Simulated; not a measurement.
# Ca2Mg4As4, PBE: a self-consistent calculation at fixed positions

Program: an electronic-structure code (development build), plane waves with its own PAW datasets. The cell is a slab in vacuum. It was generated, and needn't be a real material.

## Input

Lengths are in Å, energies in eV and positions fractional. Keys for the starting density, mixing and convergence are left out.

```yaml
crystal:
  lattice:
    - [4.413516, 0.0, 0.0]
    - [-0.018816, 7.262289, 0.0]
    - [0.0, 0.0, 19.82426]
  atoms:
    - { symbol: Ca, position: [0.402845, 0.015087, 0.154426] }
    - { symbol: Ca, position: [0.892807, 0.043537, 0.34689] }
    - { symbol: Mg, position: [0.393322, 0.678689, 0.034435] }
    - { symbol: Mg, position: [0.952436, 0.636471, 0.22113] }
    - { symbol: Mg, position: [0.862058, 0.373061, 0.091928] }
    - { symbol: Mg, position: [0.425963, 0.361499, 0.293073] }
    - { symbol: As, position: [0.474541, 0.249888, 0.0261] }
    - { symbol: As, position: [0.91962, 0.239727, 0.233795] }
    - { symbol: As, position: [0.855335, 0.725683, 0.097] }
    - { symbol: As, position: [0.355688, 0.728942, 0.289451] }
kpoints:
  mp_grid: { grid: [4, 3, 1], shift: [0.5, 0.0, 0.0] }
magnetization:
  spin_polarized: false
scf:
  occupations: { method: fermi_dirac }
  lower_state_search: "off"
hamiltonian:
  pseudopotentials: { kind: paw }
  xc: pbe
basis:
  ecutwfc: 420
```

## Result

- Free energy: -30756.7018 eV per cell, -3075.6702 eV per atom (its zero depends on the PAW datasets)
- Energy extrapolated to zero smearing: -30756.6085 eV per cell
- Valence electrons: 120
- k-points at the start of the run: 6
- Spin: not polarised

Electrons near each atom are the smooth valence density's integral over a sphere (radii in Å: Ca 1.40, Mg 1.40, As 1.40). The spheres may overlap, only waves up to 11 Å⁻¹ are summed, and the values aren't ionic charges.

| Atom | Electrons |
|---|---|
| Ca 1 | 8.36 |
| Ca 2 | 8.41 |
| Mg 3 | 8.86 |
| Mg 4 | 9.07 |
| Mg 5 | 9.08 |
| Mg 6 | 8.93 |
| As 7 | 13.91 |
| As 8 | 14.17 |
| As 9 | 14.22 |
| As 10 | 14.07 |

Long-wave Fourier components of the smooth valence density, as its integral over the cell times exp(-iG·r), in electrons:

| h k l | d, Å | Re | Im |
|---|---|---|---|
| 0 0 1 | 19.824 | 41.8 | -83.0 |
| 0 0 2 | 9.912 | -19.4 | -25.4 |
| 0 1 0 | 7.262 | -8.43 | -1.88 |
| 0 1 1 | 6.819 | -8.53 | 3.14 |
| 0 1 -1 | 6.819 | -10.6 | -5.16 |
| 0 0 3 | 6.608 | 21.5 | -0.96 |
| 0 1 2 | 5.858 | 2.41 | 5.25 |
| 0 1 -2 | 5.858 | -5.25 | -8.64 |
| 0 0 4 | 4.956 | 17.8 | -36.6 |
| 0 1 3 | 4.888 | 2.01 | -6.76 |
| 0 1 -3 | 4.888 | -10.3 | -2.03 |
| 1 0 0 | 4.413 | -2.28 | 4.31 |
| 1 0 1 | 4.308 | -4.46 | -1.49 |
| 1 0 -1 | 4.308 | -10.7 | 13.5 |

This state isn't known to be the ground state.
